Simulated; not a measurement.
# Fe2C2O6, PBE +U: a self-consistent calculation at fixed positions

Program: an electronic-structure code (development build), plane waves with its own PAW datasets. The cell matches entry 9015828 of the Crystallography Open Database, at 1.009 times its volume per atom.

## Input

Lengths are in Å, energies in eV and positions fractional. Keys for the starting density, mixing and convergence are left out.

```yaml
crystal:
  lattice:
    - [2.26556667, 1.30802126, 4.49870936]
    - [-2.26556667, 1.30802126, 4.49870936]
    - [0.0, -2.61605254, 4.49870936]
  atoms:
    - { symbol: Fe, position: [0.0, 0.0, 0.0], spin: 4.0 }
    - { symbol: Fe, position: [0.5, 0.5, 0.5], spin: -4.0 }
    - { symbol: C, position: [0.25, 0.25, 0.25], spin: 0.0 }
    - { symbol: C, position: [0.75, 0.75, 0.75], spin: 0.0 }
    - { symbol: O, position: [0.528, 0.972, 0.25], spin: 0.0 }
    - { symbol: O, position: [0.25, 0.528, 0.972], spin: 0.0 }
    - { symbol: O, position: [0.972, 0.25, 0.528], spin: 0.0 }
    - { symbol: O, position: [0.472, 0.028, 0.75], spin: 0.0 }
    - { symbol: O, position: [0.75, 0.472, 0.028], spin: 0.0 }
    - { symbol: O, position: [0.028, 0.75, 0.472], spin: 0.0 }
  symmetry: { detect: false, time_reversal: true }
kpoints:
  mp_grid: { grid: [5, 5, 5], shift: [0.0, 0.0, 0.0] }
magnetization:
  spin_polarized: true
scf:
  occupations: { method: fermi_dirac, width: 0.0288 }
  lower_state_search: "off"
hamiltonian:
  pseudopotentials: { kind: paw }
  xc: pbe
  hubbard:
    projectors: atomic
    sites:
      - { species: Fe, l: d, u_eff: 6.35 }
      - { species: O, l: p, u_eff: 2.08 }
basis:
  ecutwfc: 420
```

## Result

- Free energy: -12856.4777 eV per cell, -1285.6478 eV per atom (its zero depends on the PAW datasets)
- Energy extrapolated to zero smearing: -12856.4777 eV per cell
- Valence electrons: 76
- k-points at the start of the run: 63
- Spin: collinear
- Total spin moment of the cell: about 0.0 μB

Electrons near each atom are the smooth valence density's integral over a sphere (radii in Å: Fe 1.40, C 1.06, O 0.95). The spheres may overlap, only waves up to 11 Å⁻¹ are summed, and the values aren't ionic charges. The spin moments are the program's own, from other spheres that don't overlap.

| Atom | Electrons | Spin moment, μB |
|---|---|---|
| Fe 1 | 16.05 | 3.38 |
| Fe 2 | 16.05 | -3.38 |
| C 3 | 6.29 | 0.00 |
| C 4 | 6.29 | 0.00 |
| O 5 | 6.13 | 0.00 |
| O 6 | 6.13 | 0.00 |
| O 7 | 6.13 | 0.00 |
| O 8 | 6.13 | 0.00 |
| O 9 | 6.13 | 0.00 |
| O 10 | 6.13 | 0.00 |

Long-wave Fourier components of the smooth valence density, as its integral over the cell times exp(-iG·r), in electrons:

| h k l | d, Å | Re | Im |
|---|---|---|---|
| 1 0 0 | 3.768 | -0.03 | 0.00 |
| 0 0 1 | 3.768 | 0.03 | 0.00 |
| 1 0 1 | 3.392 | 13.3 | 0.00 |
| 0 1 1 | 3.392 | 13.4 | 0.00 |
| 1 1 0 | 3.392 | 13.4 | 0.00 |
| 1 1 2 | 2.558 | 29.1 | 0.00 |
| 2 1 1 | 2.558 | 29.1 | 0.00 |
| 1 2 1 | 2.558 | 29.1 | 0.00 |
| 1 -1 0 | 2.266 | 12.2 | 0.00 |
| 0 1 -1 | 2.266 | 12.2 | 0.00 |
| 1 0 -1 | 2.266 | 12.3 | 0.00 |
| 2 2 2 | 2.249 | -5.18 | 0.00 |
| 1 2 2 | 2.224 | 0.20 | 0.00 |
| 2 2 1 | 2.224 | -0.20 | 0.00 |

This state isn't known to be the ground state.
